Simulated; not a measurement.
# IrCe2In8, r2SCAN: a self-consistent calculation at fixed positions

Program: an electronic-structure code (development build), plane waves with its own PAW datasets. The cell matches entry 4000238 of the Crystallography Open Database, at 0.998 times its volume per atom.

## Input

Lengths are in Å, energies in eV and positions fractional. Keys for the starting density, mixing and convergence are left out.

```yaml
crystal:
  lattice:
    - [4.667512, 0.0, 0.0]
    - [0.0, 4.667512, 0.0]
    - [0.0, 0.0, 12.185895]
  atoms:
    - { symbol: Ir, position: [0.0, 0.0, 0.5] }
    - { symbol: Ce, position: [0.0, 0.0, 0.80602] }
    - { symbol: Ce, position: [0.0, 0.0, 0.19398] }
    - { symbol: In, position: [0.5, 0.0, 0.0] }
    - { symbol: In, position: [0.0, 0.5, 0.0] }
    - { symbol: In, position: [0.0, 0.5, 0.61993] }
    - { symbol: In, position: [0.5, 0.0, 0.61993] }
    - { symbol: In, position: [0.0, 0.5, 0.38007] }
    - { symbol: In, position: [0.5, 0.0, 0.38007] }
    - { symbol: In, position: [0.5, 0.5, 0.80562] }
    - { symbol: In, position: [0.5, 0.5, 0.19438] }
kpoints:
  mp_grid: { grid: [4, 4, 2], shift: [0.5, 0.5, 0.5] }
magnetization:
  spin_polarized: false
scf:
  occupations: { method: fermi_dirac, width: 0.0415 }
  lower_state_search: standard
hamiltonian:
  pseudopotentials: { kind: paw }
  xc: r2scan
basis:
  ecutwfc: 500
```

## Result

- Free energy: -70028.1558 eV per cell, -6366.1960 eV per atom (its zero depends on the PAW datasets)
- Energy extrapolated to zero smearing: -70028.1142 eV per cell
- Valence electrons: 145
- k-points at the start of the run: 3
- Spin: not polarised

Electrons near each atom are the smooth valence density's integral over a sphere (radii in Å: Ir 1.40, Ce 1.40, In 1.40). The spheres may overlap, only waves up to 11 Å⁻¹ are summed, and the values aren't ionic charges.

| Atom | Electrons |
|---|---|
| Ir 1 | 16.06 |
| Ce 2 | 9.34 |
| Ce 3 | 9.34 |
| In 4 | 11.47 |
| In 5 | 11.47 |
| In 6 | 11.55 |
| In 7 | 11.55 |
| In 8 | 11.55 |
| In 9 | 11.55 |
| In 10 | 11.49 |
| In 11 | 11.49 |

Long-wave Fourier components of the smooth valence density, as its integral over the cell times exp(-iG·r), in electrons:

| h k l | d, Å | Re | Im |
|---|---|---|---|
| 0 0 1 | 12.186 | -11.6 | 0.00 |
| 0 0 2 | 6.093 | 8.82 | 0.00 |
| 0 1 0 | 4.668 | 9.01 | 0.00 |
| 1 0 0 | 4.668 | 9.01 | 0.00 |
| 0 1 1 | 4.359 | -14.9 | 0.00 |
| 0 1 -1 | 4.359 | -14.9 | 0.00 |
| 1 0 1 | 4.359 | -14.9 | 0.00 |
| 1 0 -1 | 4.359 | -14.9 | 0.00 |
| 0 0 3 | 4.062 | 1.83 | 0.00 |
| 0 1 2 | 3.705 | 16.3 | 0.00 |
| 0 1 -2 | 3.705 | 16.3 | 0.00 |
| 1 0 2 | 3.705 | 16.3 | 0.00 |
| 1 0 -2 | 3.705 | 16.3 | 0.00 |
| 1 1 0 | 3.300 | -11.5 | 0.00 |

This state isn't known to be the ground state.
